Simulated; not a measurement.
# Tm4Hg4, PBE +U: a self-consistent calculation at fixed positions

Program: an electronic-structure code (development build), plane waves with its own PAW datasets. The cell is strained, with displaced atoms. It was generated, and needn't be a real material.

## Input

Lengths are in Å, energies in eV and positions fractional. Keys for the starting density, mixing and convergence are left out.

```yaml
crystal:
  lattice:
    - [7.191347, 3.437661, 0.161579]
    - [-0.130464, 7.13625, 0.185103]
    - [0.034514, 0.092551, 3.456263]
  atoms:
    - { symbol: Tm, position: [0.259042, 0.151177, 0.508049], spin: 2.0 }
    - { symbol: Tm, position: [0.23452, 0.65713, 0.540551], spin: -2.0 }
    - { symbol: Tm, position: [0.775805, 0.375669, 0.429376], spin: 2.0 }
    - { symbol: Tm, position: [0.764715, 0.856534, 0.475589], spin: -2.0 }
    - { symbol: Hg, position: [0.028782, 0.937445, 0.081004] }
    - { symbol: Hg, position: [0.988634, 0.540774, 0.030676] }
    - { symbol: Hg, position: [0.50039, 0.214453, 0.936632] }
    - { symbol: Hg, position: [0.504827, 0.732681, 0.912901] }
kpoints:
  mp_grid: { grid: [3, 3, 5], shift: [0.0, 0.0, 0.0] }
magnetization:
  spin_polarized: true
scf:
  occupations: { method: gaussian, width: 0.0747 }
hamiltonian:
  pseudopotentials: { kind: paw }
  xc: pbe
  hubbard:
    projectors: all-electron-ortho-atomic
    sites: [{ species: Tm, l: f, u_eff: 6.18 }]
basis:
  ecutwfc: 420
```

## Result

- Free energy: -106898.3138 eV per cell, -13362.2892 eV per atom (its zero depends on the PAW datasets)
- Energy extrapolated to zero smearing: -106898.3067 eV per cell
- Valence electrons: 172
- k-points at the start of the run: 23
- Spin: collinear
- Total spin moment of the cell: about -0.1 μB

Electrons near each atom are the smooth valence density's integral over a sphere (radii in Å: Tm 1.40, Hg 1.40). The spheres may overlap, only waves up to 11 Å⁻¹ are summed, and the values aren't ionic charges. The spin moments are the program's own, from other spheres that don't overlap.

| Atom | Electrons | Spin moment, μB |
|---|---|---|
| Tm 1 | 21.07 | 1.02 |
| Tm 2 | 21.25 | -1.03 |
| Tm 3 | 21.01 | 1.02 |
| Tm 4 | 21.17 | -1.03 |
| Hg 5 | 18.91 | 0.00 |
| Hg 6 | 18.90 | 0.00 |
| Hg 7 | 18.79 | 0.00 |
| Hg 8 | 18.78 | 0.00 |

Long-wave Fourier components of the smooth valence density, as the integral over the cell of the density times exp(-iG·r), in electrons:

| h k l | d, Å | Re | Im |
|---|---|---|---|
| 1 0 0 | 7.252 | 5.90 | -1.64 |
| 0 1 0 | 6.491 | 0.02 | 13.9 |
| 1 1 0 | 6.303 | -6.99 | 6.05 |
| 1 -1 0 | 4.071 | -4.32 | -16.7 |
| 2 1 0 | 3.933 | 9.14 | 1.49 |
| 2 0 0 | 3.626 | -11.9 | 3.43 |
| 1 2 0 | 3.563 | -15.6 | 23.1 |
| 0 0 1 | 3.452 | -15.5 | -1.59 |
| 0 2 0 | 3.245 | -19.5 | -3.98 |
| 2 2 0 | 3.152 | 5.18 | -7.95 |
| 1 0 1 | 3.143 | 9.44 | -20.9 |
| 1 1 1 | 3.102 | -1.10 | 0.87 |
| 0 1 1 | 3.099 | -5.20 | 3.23 |
| 1 0 -1 | 3.092 | -16.6 | 21.9 |

This state isn't known to be the ground state. An open f shell has many self-consistent states, and a run often ends in a higher one.
